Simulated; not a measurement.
# PtSbHo, PBE: a self-consistent calculation at fixed positions

Program: an electronic-structure code (development build), plane waves with its own PAW datasets. The cell is a known structure type with other elements put in, at an estimated volume. It was generated, and needn't be a real material.

## Input

Lengths are in Å, energies in eV and positions fractional. Keys for the starting density, mixing and convergence are left out.

```yaml
crystal:
  lattice:
    - [0.0, 3.25698, 3.25698]
    - [3.25698, 0.0, 3.25698]
    - [3.25698, 3.25698, 0.0]
  atoms:
    - { symbol: Pt, position: [0.25, 0.25, 0.25] }
    - { symbol: Sb, position: [0.0, 0.0, 0.0] }
    - { symbol: Ho, position: [0.5, 0.5, 0.5] }
kpoints:
  mp_grid: { grid: [5, 5, 5], shift: [0.0, 0.0, 0.0] }
magnetization:
  spin_polarized: false
scf:
  occupations: { method: gaussian, width: 0.1488 }
  lower_state_search: "off"
hamiltonian:
  pseudopotentials: { kind: paw }
  xc: pbe
basis:
  ecutwfc: 420
```

## Result

- Free energy: -30327.2114 eV per cell, -10109.0705 eV per atom (its zero depends on the PAW datasets)
- Energy extrapolated to zero smearing: -30327.0268 eV per cell
- Valence electrons: 54
- k-points at the start of the run: 10
- Spin: not polarised

Electrons near each atom are the smooth valence density's integral over a sphere (radii in Å: Pt 1.40, Sb 1.40, Ho 1.40). The spheres may overlap, only waves up to 11 Å⁻¹ are summed, and the values aren't ionic charges.

| Atom | Electrons |
|---|---|
| Pt 1 | 17.17 |
| Sb 2 | 13.20 |
| Ho 3 | 19.08 |

Long-wave Fourier components of the smooth valence density, as its integral over the cell times exp(-iG·r), in electrons:

| h k l | d, Å | Re | Im |
|---|---|---|---|
| 0 0 1 | 3.761 | -5.07 | -13.0 |
| 0 1 0 | 3.761 | -5.07 | -13.0 |
| 1 0 0 | 3.761 | -5.07 | -13.0 |
| 1 1 1 | 3.761 | -5.07 | 13.0 |
| 0 1 1 | 3.257 | 12.1 | 0.00 |
| 1 0 1 | 3.257 | 12.1 | 0.00 |
| 1 1 0 | 3.257 | 12.1 | 0.00 |
| 1 2 1 | 2.303 | 25.7 | 0.00 |
| 2 1 1 | 2.303 | 25.7 | 0.00 |
| 0 1 -1 | 2.303 | 25.7 | 0.00 |
| 1 0 -1 | 2.303 | 25.7 | 0.00 |
| 1 1 2 | 2.303 | 25.7 | 0.00 |
| 1 -1 0 | 2.303 | 25.7 | 0.00 |
| 0 1 2 | 1.964 | -3.47 | 6.07 |

This state isn't known to be the ground state.
